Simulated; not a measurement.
# Cu3Ca3As3, PBE: a self-consistent calculation at fixed positions

Program: an electronic-structure code (development build), plane waves with its own PAW datasets. The cell is a known structure type with other elements put in, at an estimated volume. It was generated, and needn't be a real material.

## Input

Lengths are in Å, energies in eV and positions fractional. Keys for the starting density, mixing and convergence are left out.

```yaml
crystal:
  lattice:
    - [7.067836, 0.0, 0.0]
    - [-3.533918, 6.120928, 0.0]
    - [0.0, 0.0, 4.189292]
  atoms:
    - { symbol: Cu, position: [0.2492, 0.0, 0.0] }
    - { symbol: Cu, position: [0.7508, 0.7508, 0.0] }
    - { symbol: Cu, position: [0.0, 0.2492, 0.0] }
    - { symbol: Ca, position: [0.5854, 0.0, 0.5] }
    - { symbol: Ca, position: [0.4146, 0.4146, 0.5] }
    - { symbol: Ca, position: [0.0, 0.5854, 0.5] }
    - { symbol: As, position: [0.3333, 0.6667, 0.0] }
    - { symbol: As, position: [0.6667, 0.3333, 0.0] }
    - { symbol: As, position: [0.0, 0.0, 0.5] }
kpoints:
  mp_grid: { grid: [3, 3, 4], shift: [0.0, 0.0, 0.5] }
magnetization:
  spin_polarized: false
scf:
  occupations: { method: fermi_dirac }
  lower_state_search: "off"
hamiltonian:
  pseudopotentials: { kind: paw }
  xc: pbe
basis:
  ecutwfc: 420
```

## Result

- Free energy: -39901.0620 eV per cell, -4433.4513 eV per atom (its zero depends on the PAW datasets)
- Energy extrapolated to zero smearing: -39901.0606 eV per cell
- Valence electrons: 132
- k-points at the start of the run: 8
- Spin: not polarised

Electrons near each atom are the smooth valence density's integral over a sphere (radii in Å: Cu 1.40, Ca 1.40, As 1.40). The spheres may overlap, only waves up to 11 Å⁻¹ are summed, and the values aren't ionic charges.

| Atom | Electrons |
|---|---|
| Cu 1 | 18.34 |
| Cu 2 | 18.33 |
| Cu 3 | 18.34 |
| Ca 4 | 8.51 |
| Ca 5 | 8.51 |
| Ca 6 | 8.51 |
| As 7 | 14.15 |
| As 8 | 14.15 |
| As 9 | 14.03 |

Long-wave Fourier components of the smooth valence density, as the integral over the cell of the density times exp(-iG·r), in electrons:

| h k l | d, Å | Re | Im |
|---|---|---|---|
| 0 1 0 | 6.121 | 11.8 | 0.00 |
| 1 0 0 | 6.121 | 11.8 | 0.00 |
| 1 -1 0 | 6.121 | 11.8 | 0.00 |
| 0 0 1 | 4.189 | 40.1 | 0.00 |
| 1 1 0 | 3.534 | 10.2 | -18.9 |
| 1 -2 0 | 3.534 | 10.2 | -18.9 |
| 2 -1 0 | 3.534 | 10.2 | 18.9 |
| 0 1 1 | 3.457 | -1.92 | 0.00 |
| 0 1 -1 | 3.457 | -1.92 | 0.00 |
| 1 0 1 | 3.457 | -1.92 | 0.00 |
| 1 0 -1 | 3.457 | -1.92 | 0.00 |
| 1 -1 1 | 3.457 | -1.93 | 0.00 |
| 1 -1 -1 | 3.457 | -1.93 | 0.00 |
| 0 2 0 | 3.061 | -3.67 | 0.00 |

This state isn't known to be the ground state.
